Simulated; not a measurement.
# F12Ta2Ag2, r2SCAN: a self-consistent calculation at fixed positions

Program: an electronic-structure code (development build), plane waves with its own PAW datasets. The cell matches entry 1509333 of the Crystallography Open Database, at 1.011 times its volume per atom.

## Input

Lengths are in Å, energies in eV and positions fractional. Keys for the starting density, mixing and convergence are left out.

```yaml
crystal:
  lattice:
    - [5.01379778, 0.0, 0.0]
    - [0.0, 5.01379778, 0.0]
    - [0.0, 0.0, 9.64144007]
  atoms:
    - { symbol: F, position: [0.733, 0.733, 0.0] }
    - { symbol: F, position: [0.267, 0.733, 0.5] }
    - { symbol: F, position: [0.267, 0.267, 0.0] }
    - { symbol: F, position: [0.733, 0.267, 0.5] }
    - { symbol: F, position: [0.812, 0.188, 0.135] }
    - { symbol: F, position: [0.812, 0.812, 0.635] }
    - { symbol: F, position: [0.188, 0.812, 0.135] }
    - { symbol: F, position: [0.188, 0.188, 0.635] }
    - { symbol: F, position: [0.812, 0.812, 0.365] }
    - { symbol: F, position: [0.812, 0.188, 0.865] }
    - { symbol: F, position: [0.188, 0.188, 0.365] }
    - { symbol: F, position: [0.188, 0.812, 0.865] }
    - { symbol: Ta, position: [0.0, 0.0, 0.0] }
    - { symbol: Ta, position: [0.0, 0.0, 0.5] }
    - { symbol: Ag, position: [0.5, 0.5, 0.25] }
    - { symbol: Ag, position: [0.5, 0.5, 0.75] }
kpoints:
  mp_grid: { grid: [4, 4, 2], shift: [0.5, 0.5, 0.5] }
magnetization:
  spin_polarized: false
scf:
  occupations: { method: fermi_dirac }
  lower_state_search: "off"
hamiltonian:
  pseudopotentials: { kind: paw }
  xc: r2scan
basis:
  ecutwfc: 500
```

## Result

- Free energy: -44825.9000 eV per cell, -2801.6187 eV per atom (its zero depends on the PAW datasets)
- Energy extrapolated to zero smearing: -44825.9000 eV per cell
- Valence electrons: 148
- k-points at the start of the run: 3
- Spin: not polarised

Electrons near each atom are the smooth valence density's integral over a sphere (radii in Å: F 0.96, Ta 1.40, Ag 1.40). The spheres may overlap, only waves up to 11 Å⁻¹ are summed, and the values aren't ionic charges.

| Atom | Electrons |
|---|---|
| F 1 | 6.77 |
| F 2 | 6.77 |
| F 3 | 6.77 |
| F 4 | 6.77 |
| F 5 | 6.80 |
| F 6 | 6.80 |
| F 7 | 6.80 |
| F 8 | 6.80 |
| F 9 | 6.80 |
| F 10 | 6.80 |
| F 11 | 6.80 |
| F 12 | 6.80 |
| Ta 13 | 12.53 |
| Ta 14 | 12.53 |
| Ag 15 | 17.69 |
| Ag 16 | 17.69 |

Long-wave Fourier components of the smooth valence density, as its integral over the cell times exp(-iG·r), in electrons:

| h k l | d, Å | Re | Im |
|---|---|---|---|
| 0 1 0 | 5.014 | 3.55 | 0.00 |
| 1 0 0 | 5.014 | 3.55 | 0.00 |
| 0 0 2 | 4.821 | 5.99 | 0.00 |
| 1 1 0 | 3.545 | 50.0 | 0.00 |
| 1 -1 0 | 3.545 | 50.0 | 0.00 |
| 0 1 2 | 3.475 | 37.6 | 0.00 |
| 0 1 -2 | 3.475 | 37.6 | 0.00 |
| 1 0 2 | 3.475 | 37.6 | 0.00 |
| 1 0 -2 | 3.475 | 37.6 | 0.00 |
| 1 1 1 | 3.328 | 3.29 | 0.00 |
| 1 1 -1 | 3.328 | 3.29 | 0.00 |
| 1 -1 1 | 3.328 | -3.29 | 0.00 |
| 1 -1 -1 | 3.328 | -3.29 | 0.00 |
| 1 1 2 | 2.856 | -13.1 | 0.00 |

This state isn't known to be the ground state.
